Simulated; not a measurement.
# ErS2Rb, PBE: a self-consistent calculation at fixed positions

Program: an electronic-structure code (development build), plane waves with its own PAW datasets. The cell is strained, with displaced atoms. It was generated, and needn't be a real material.

## Input

Lengths are in Å, energies in eV and positions fractional. Keys for the starting density, mixing and convergence are left out.

```yaml
crystal:
  lattice:
    - [4.001056, 0.15758, -0.077192]
    - [-1.86406, 3.557066, 0.00054]
    - [-0.23671, -2.506861, 7.898891]
  atoms:
    - { symbol: Er, position: [0.462158, 0.962468, 0.488313] }
    - { symbol: S, position: [0.230088, 0.497259, 0.733159] }
    - { symbol: S, position: [0.796894, 0.532183, 0.337245] }
    - { symbol: Rb, position: [0.992373, 0.910238, 0.968969] }
kpoints:
  mp_grid: { grid: [5, 5, 3], shift: [0.5, 0.5, 0.5] }
magnetization:
  spin_polarized: false
scf:
  occupations: { method: fermi_dirac }
  lower_state_search: "off"
hamiltonian:
  pseudopotentials: { kind: paw }
  xc: pbe
basis:
  ecutwfc: 420
```

## Result

- Free energy: -17163.1433 eV per cell, -4290.7858 eV per atom (its zero depends on the PAW datasets)
- Energy extrapolated to zero smearing: -17162.8416 eV per cell
- Valence electrons: 43
- k-points at the start of the run: 38
- Spin: not polarised

Electrons near each atom are the smooth valence density's integral over a sphere (radii in Å: Er 1.40, S 1.32, Rb 1.40). The spheres may overlap, only waves up to 11 Å⁻¹ are summed, and the values aren't ionic charges.

| Atom | Electrons |
|---|---|
| Er 1 | 19.92 |
| S 2 | 5.28 |
| S 3 | 5.40 |
| Rb 4 | 7.53 |

Long-wave Fourier components of the smooth valence density, as its integral over the cell times exp(-iG·r), in electrons:

| h k l | d, Å | Re | Im |
|---|---|---|---|
| 0 0 1 | 7.868 | -16.0 | 0.84 |
| 0 0 2 | 3.934 | 16.1 | 7.19 |
| 0 1 -1 | 3.595 | -9.54 | -0.57 |
| 1 0 0 | 3.550 | -8.96 | -3.63 |
| 1 0 -1 | 3.498 | 13.8 | 0.96 |
| 0 1 0 | 3.449 | 12.9 | 6.92 |
| 1 -1 0 | 3.365 | -11.9 | -2.40 |
| 1 -1 1 | 3.238 | 14.1 | 0.88 |
| 0 1 -2 | 3.116 | 23.7 | 3.81 |
| 1 0 1 | 3.026 | 22.4 | 3.99 |
| 1 -1 -1 | 2.967 | 22.5 | -2.48 |
| 1 0 -2 | 2.931 | -8.34 | -1.87 |
| 0 1 1 | 2.850 | -8.53 | -2.27 |
| 1 -1 2 | 2.724 | -7.11 | -3.80 |

This state isn't known to be the ground state.
